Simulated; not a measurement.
# LaSc2, r2SCAN: a self-consistent calculation at fixed positions

Program: an electronic-structure code (development build), plane waves with its own PAW datasets. The cell is a known structure type with other elements put in, at an estimated volume. It was generated, and needn't be a real material.

## Input

Lengths are in Å, energies in eV and positions fractional. Keys for the starting density, mixing and convergence are left out.

```yaml
crystal:
  lattice:
    - [2.811047, 4.868873, 0.0]
    - [-2.811047, 4.868873, 0.0]
    - [0.0, 0.0, 5.361623]
  atoms:
    - { symbol: La, position: [0.0, 0.0, 0.0] }
    - { symbol: Sc, position: [0.3333, 0.3334, 0.5] }
    - { symbol: Sc, position: [0.6667, 0.6666, 0.5] }
kpoints:
  mp_grid: { grid: [4, 4, 4], shift: [0.0, 0.0, 0.5] }
magnetization:
  spin_polarized: false
scf:
  occupations: { method: fermi_dirac, width: 0.1376 }
  lower_state_search: "off"
hamiltonian:
  pseudopotentials: { kind: paw }
  xc: r2scan
basis:
  ecutwfc: 500
```

## Result

- Free energy: -10542.8894 eV per cell, -3514.2965 eV per atom (its zero depends on the PAW datasets)
- Energy extrapolated to zero smearing: -10542.5995 eV per cell
- Valence electrons: 33
- k-points at the start of the run: 14
- Spin: not polarised

Electrons near each atom are the smooth valence density's integral over a sphere (radii in Å: La 1.40, Sc 1.40). The spheres may overlap, only waves up to 11 Å⁻¹ are summed, and the values aren't ionic charges.

| Atom | Electrons |
|---|---|
| La 1 | 7.98 |
| Sc 2 | 9.22 |
| Sc 3 | 9.22 |

Long-wave Fourier components of the smooth valence density, as its integral over the cell times exp(-iG·r), in electrons:

| h k l | d, Å | Re | Im |
|---|---|---|---|
| 0 0 1 | 5.362 | -10.2 | 0.00 |
| 0 1 0 | 4.869 | -1.46 | 0.00 |
| 1 1 0 | 4.869 | -1.45 | 0.00 |
| 1 0 0 | 4.869 | -1.45 | 0.00 |
| 0 1 1 | 3.604 | 12.1 | 0.00 |
| 0 1 -1 | 3.604 | 12.1 | 0.00 |
| 1 1 1 | 3.604 | 12.1 | 0.00 |
| 1 1 -1 | 3.604 | 12.1 | 0.00 |
| 1 0 1 | 3.604 | 12.1 | 0.00 |
| 1 0 -1 | 3.604 | 12.1 | 0.00 |
| 1 2 0 | 2.811 | 15.2 | 0.00 |
| 1 -1 0 | 2.811 | 15.2 | 0.00 |
| 2 1 0 | 2.811 | 15.2 | 0.00 |
| 0 0 2 | 2.681 | 14.8 | 0.00 |

This state isn't known to be the ground state.
